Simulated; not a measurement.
# Cs2Dy2Cd2Se6, PBEsol: a self-consistent calculation at fixed positions

Program: an electronic-structure code (development build), plane waves with its own PAW datasets. The cell is a known structure type with other elements put in, then strained and with its atoms displaced. It was generated, and needn't be a real material.

## Input

Lengths are in Å, energies in eV and positions fractional. Keys for the starting density, mixing and convergence are left out.

```yaml
crystal:
  lattice:
    - [4.214939, -0.107062, 0.062988]
    - [2.307253, -8.127488, 0.125921]
    - [-0.164416, 0.132086, -11.350232]
  atoms:
    - { symbol: Cs, position: [0.727984, 0.522145, 0.748913] }
    - { symbol: Cs, position: [0.241801, 0.478871, 0.254369] }
    - { symbol: Dy, position: [0.002974, 0.991348, 0.00242] }
    - { symbol: Dy, position: [0.005886, 0.002685, 0.506885] }
    - { symbol: Cd, position: [0.461048, 0.082168, 0.750988] }
    - { symbol: Cd, position: [0.558436, 0.907566, 0.246555] }
    - { symbol: Se, position: [0.418414, 0.226978, 0.957333] }
    - { symbol: Se, position: [0.619255, 0.753137, 0.460038] }
    - { symbol: Se, position: [0.660627, 0.75684, 0.043778] }
    - { symbol: Se, position: [0.370505, 0.24273, 0.537669] }
    - { symbol: Se, position: [0.045674, 0.875252, 0.740792] }
    - { symbol: Se, position: [0.929144, 0.119133, 0.250091] }
kpoints:
  mp_grid: { grid: [5, 3, 2], shift: [0.5, 0.5, 0.5] }
magnetization:
  spin_polarized: false
scf:
  occupations: { method: fermi_dirac }
  lower_state_search: "off"
hamiltonian:
  pseudopotentials: { kind: paw }
  xc: pbesol
basis:
  ecutwfc: 420
```

## Result

- Free energy: -81085.8464 eV per cell, -6757.1539 eV per atom (its zero depends on the PAW datasets)
- Energy extrapolated to zero smearing: -81085.0350 eV per cell
- Valence electrons: 194
- k-points at the start of the run: 15
- Spin: not polarised

Electrons near each atom are the smooth valence density's integral over a sphere (radii in Å: Cs 1.40, Dy 1.40, Cd 1.40, Se 1.40). The spheres may overlap, only waves up to 11 Å⁻¹ are summed, and the values aren't ionic charges.

| Atom | Electrons |
|---|---|
| Cs 1 | 6.68 |
| Cs 2 | 6.69 |
| Dy 3 | 17.85 |
| Dy 4 | 17.81 |
| Cd 5 | 18.79 |
| Cd 6 | 18.77 |
| Se 7 | 15.03 |
| Se 8 | 14.95 |
| Se 9 | 15.03 |
| Se 10 | 14.97 |
| Se 11 | 15.06 |
| Se 12 | 15.02 |

Long-wave Fourier components of the smooth valence density, as the integral over the cell of the density times exp(-iG·r), in electrons:

| h k l | d, Å | Re | Im |
|---|---|---|---|
| 0 0 1 | 11.344 | -0.87 | 0.18 |
| 0 1 0 | 8.065 | 79.4 | 2.30 |
| 0 1 -1 | 6.643 | -9.91 | -0.23 |
| 0 1 1 | 6.505 | 13.4 | 2.18 |
| 0 0 2 | 5.672 | 7.61 | -3.72 |
| 0 1 -2 | 4.689 | -5.07 | 2.30 |
| 0 1 2 | 4.592 | 0.57 | -3.82 |
| 1 1 0 | 4.124 | -15.7 | 5.82 |
| 0 2 0 | 4.032 | 3.66 | -1.20 |
| 1 0 0 | 4.025 | -12.7 | 6.84 |
| 1 1 -1 | 3.918 | 15.5 | 3.88 |
| 1 1 1 | 3.834 | -17.9 | 6.55 |
| 0 2 -1 | 3.826 | -5.71 | -1.88 |
| 1 0 -1 | 3.819 | -18.9 | 6.68 |

This state isn't known to be the ground state. Spin polarisation was switched off, and a magnetic state may lie much lower.
